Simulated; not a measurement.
# Ba2BiSbO6, r2SCAN: a self-consistent calculation at fixed positions

Program: an electronic-structure code (development build), plane waves with its own PAW datasets. The cell is strained, with displaced atoms. It was generated, and needn't be a real material.

## Input

Lengths are in Å, energies in eV and positions fractional. Keys for the starting density, mixing and convergence are left out.

```yaml
crystal:
  lattice:
    - [-4.281521, 4.276519, 0.041233]
    - [4.286175, 0.045886, 4.340038]
    - [4.279706, 4.274704, 0.052355]
  atoms:
    - { symbol: Ba, position: [0.242157, 0.495099, 0.247589] }
    - { symbol: Ba, position: [0.758518, 0.499499, 0.753903] }
    - { symbol: Bi, position: [0.00913, 0.991299, 0.004529] }
    - { symbol: Sb, position: [0.48428, 0.992325, 0.499297] }
    - { symbol: O, position: [0.724191, 0.991139, 0.27955] }
    - { symbol: O, position: [0.276192, 0.00593, 0.25811] }
    - { symbol: O, position: [0.262145, 0.999442, 0.737832] }
    - { symbol: O, position: [0.73027, 0.004377, 0.728662] }
    - { symbol: O, position: [0.267744, 0.532417, 0.742003] }
    - { symbol: O, position: [0.721354, 0.449022, 0.262166] }
kpoints:
  mp_grid: { grid: [4, 4, 4], shift: [0.0, 0.5, 0.0] }
magnetization:
  spin_polarized: false
scf:
  occupations: { method: fermi_dirac }
  lower_state_search: "off"
hamiltonian:
  pseudopotentials: { kind: paw }
  xc: r2scan
basis:
  ecutwfc: 500
```

## Result

- Free energy: -34257.0035 eV per cell, -3425.7004 eV per atom (its zero depends on the PAW datasets)
- Energy extrapolated to zero smearing: -34257.0035 eV per cell
- Valence electrons: 86
- k-points at the start of the run: 32
- Spin: not polarised

Electrons near each atom are the smooth valence density's integral over a sphere (radii in Å: Ba 1.40, Bi 1.40, Sb 1.40, O 0.95). The spheres may overlap, only waves up to 11 Å⁻¹ are summed, and the values aren't ionic charges.

| Atom | Electrons |
|---|---|
| Ba 1 | 7.32 |
| Ba 2 | 7.32 |
| Bi 3 | 12.71 |
| Sb 4 | 13.97 |
| O 5 | 5.72 |
| O 6 | 5.79 |
| O 7 | 5.75 |
| O 8 | 5.70 |
| O 9 | 5.72 |
| O 10 | 5.73 |

Long-wave Fourier components of the smooth valence density, as the integral over the cell of the density times exp(-iG·r), in electrons:

| h k l | d, Å | Re | Im |
|---|---|---|---|
| 0 1 1 | 5.000 | -5.26 | -0.39 |
| 1 0 0 | 4.993 | -4.24 | -1.75 |
| 1 -1 0 | 4.930 | -4.79 | -1.73 |
| 0 0 1 | 4.920 | -3.32 | -0.33 |
| 0 1 0 | 4.334 | 21.3 | 0.28 |
| 1 -1 -1 | 4.281 | 21.1 | -1.34 |
| 1 0 1 | 4.275 | 21.1 | 0.19 |
| 1 1 1 | 3.077 | 15.4 | 0.74 |
| 1 -2 -1 | 3.049 | 15.1 | -1.04 |
| 1 0 -1 | 3.042 | 14.9 | -1.24 |
| 2 -1 0 | 3.026 | 14.7 | -0.50 |
| 0 1 2 | 3.024 | 14.7 | 1.07 |
| 1 -1 1 | 3.011 | 14.5 | -1.32 |
| 0 2 1 | 2.625 | 1.43 | 0.15 |

This state isn't known to be the ground state.
